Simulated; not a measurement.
# O2SeLaV, PBE: a self-consistent calculation at fixed positions

Program: an electronic-structure code (development build), plane waves with its own PAW datasets. The cell is a crystal's, with a point defect. It was generated, and needn't be a real material.

## Input

Lengths are in Å, energies in eV and positions fractional. Keys for the starting density, mixing and convergence are left out.

```yaml
crystal:
  lattice:
    - [4.220937, 0.015158, -0.043437]
    - [0.015158, 4.259007, -0.030281]
    - [-0.043437, -0.030281, 4.160553]
  atoms:
    - { symbol: O, position: [0.505934, 0.489835, 0.991987] }
    - { symbol: O, position: [0.994411, 0.510859, 0.519081] }
    - { symbol: Se, position: [0.500273, 0.995404, 0.483284] }
    - { symbol: La, position: [0.005754, 0.98962, 0.011051] }
    - { symbol: V, position: [0.497108, 0.49744, 0.488811] }
kpoints:
  mp_grid: { grid: [4, 4, 4], shift: [0.5, 0.5, 0.0] }
magnetization:
  spin_polarized: false
scf:
  occupations: { method: fermi_dirac }
  lower_state_search: "off"
hamiltonian:
  pseudopotentials: { kind: paw }
  xc: pbe
basis:
  ecutwfc: 420
```

## Result

- Free energy: -15769.7728 eV per cell, -3153.9546 eV per atom (its zero depends on the PAW datasets)
- Energy extrapolated to zero smearing: -15769.7155 eV per cell
- Valence electrons: 52
- k-points at the start of the run: 32
- Spin: not polarised

Electrons near each atom are the smooth valence density's integral over a sphere (radii in Å: O 0.95, Se 1.40, La 1.40, V 1.40). The spheres may overlap, only waves up to 11 Å⁻¹ are summed, and the values aren't ionic charges.

| Atom | Electrons |
|---|---|
| O 1 | 5.59 |
| O 2 | 5.58 |
| Se 3 | 15.85 |
| La 4 | 8.14 |
| V 5 | 13.02 |

Long-wave Fourier components of the smooth valence density, as its integral over the cell times exp(-iG·r), in electrons:

| h k l | d, Å | Re | Im |
|---|---|---|---|
| 0 1 0 | 4.259 | -1.25 | 0.66 |
| 1 0 0 | 4.220 | -16.9 | -0.01 |
| 0 0 1 | 4.160 | -16.7 | -1.62 |
| 1 1 0 | 3.008 | 1.34 | 0.37 |
| 0 1 -1 | 2.997 | 1.30 | 1.12 |
| 1 0 -1 | 2.994 | 14.2 | -1.78 |
| 1 -1 0 | 2.987 | 1.28 | -0.98 |
| 0 1 1 | 2.955 | 1.25 | -2.12 |
| 1 0 1 | 2.932 | 13.9 | 1.77 |
| 1 1 -1 | 2.467 | 12.8 | 0.03 |
| 1 -1 -1 | 2.432 | 12.4 | -0.60 |
| 1 -1 1 | 2.421 | 12.4 | -0.51 |
| 1 1 1 | 2.409 | 12.3 | 0.12 |
| 0 2 0 | 2.129 | 22.4 | 0.88 |

This state isn't known to be the ground state.
